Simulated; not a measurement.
# Ag5O6In2, PBE: a self-consistent calculation at fixed positions

Program: an electronic-structure code (development build), plane waves with its own PAW datasets. The cell is a known structure type with other elements put in, at an estimated volume. It was generated, and needn't be a real material.

## Input

Lengths are in Å, energies in eV and positions fractional. Keys for the starting density, mixing and convergence are left out.

```yaml
crystal:
  lattice:
    - [2.936765, 5.086622, 0.0]
    - [-2.936765, 5.086622, 0.0]
    - [0.0, 0.0, 6.35714]
  atoms:
    - { symbol: Ag, position: [0.0, 0.0, 0.264] }
    - { symbol: O, position: [0.397, 0.603, 0.829] }
    - { symbol: O, position: [0.0, 0.397, 0.829] }
    - { symbol: O, position: [0.603, 0.0, 0.829] }
    - { symbol: O, position: [0.603, 0.397, 0.215] }
    - { symbol: O, position: [0.0, 0.603, 0.215] }
    - { symbol: O, position: [0.397, 0.0, 0.215] }
    - { symbol: Ag, position: [0.5, 0.5, 0.522] }
    - { symbol: Ag, position: [0.0, 0.5, 0.522] }
    - { symbol: Ag, position: [0.5, 0.0, 0.522] }
    - { symbol: In, position: [0.3333, 0.3334, 0.022] }
    - { symbol: In, position: [0.6667, 0.6666, 0.022] }
    - { symbol: Ag, position: [0.0, 0.0, 0.736] }
kpoints:
  mp_grid: { grid: [4, 4, 3], shift: [0.0, 0.0, 0.0] }
magnetization:
  spin_polarized: false
scf:
  occupations: { method: fermi_dirac }
  lower_state_search: "off"
hamiltonian:
  pseudopotentials: { kind: paw }
  xc: pbe
basis:
  ecutwfc: 420
```

## Result

- Free energy: -52546.3897 eV per cell, -4042.0300 eV per atom (its zero depends on the PAW datasets)
- Energy extrapolated to zero smearing: -52546.3156 eV per cell
- Valence electrons: 157
- k-points at the start of the run: 17
- Spin: not polarised

Electrons near each atom are the smooth valence density's integral over a sphere (radii in Å: Ag 1.40, O 0.95, In 1.40). The spheres may overlap, only waves up to 11 Å⁻¹ are summed, and the values aren't ionic charges.

| Atom | Electrons |
|---|---|
| Ag 1 | 17.89 |
| O 2 | 5.62 |
| O 3 | 5.62 |
| O 4 | 5.62 |
| O 5 | 5.63 |
| O 6 | 5.63 |
| O 7 | 5.63 |
| Ag 8 | 18.18 |
| Ag 9 | 18.18 |
| Ag 10 | 18.18 |
| In 11 | 11.63 |
| In 12 | 11.63 |
| Ag 13 | 17.86 |

Long-wave Fourier components of the smooth valence density, as its integral over the cell times exp(-iG·r), in electrons:

| h k l | d, Å | Re | Im |
|---|---|---|---|
| 0 0 1 | 6.357 | -19.9 | 2.36 |
| 0 1 0 | 5.087 | -0.59 | 0.00 |
| 1 0 0 | 5.087 | -0.58 | 0.00 |
| 1 1 0 | 5.087 | -0.58 | 0.00 |
| 0 1 1 | 3.972 | 0.80 | -0.48 |
| 0 1 -1 | 3.972 | 0.80 | 0.48 |
| 1 0 1 | 3.972 | 0.81 | -0.48 |
| 1 0 -1 | 3.972 | 0.81 | 0.48 |
| 1 1 1 | 3.972 | 0.81 | -0.48 |
| 1 1 -1 | 3.972 | 0.81 | 0.48 |
| 0 0 2 | 3.179 | 6.93 | -9.30 |
| 1 2 0 | 2.937 | 15.7 | 0.00 |
| 1 -1 0 | 2.937 | 15.7 | 0.00 |
| 2 1 0 | 2.937 | 15.7 | 0.00 |

This state isn't known to be the ground state.
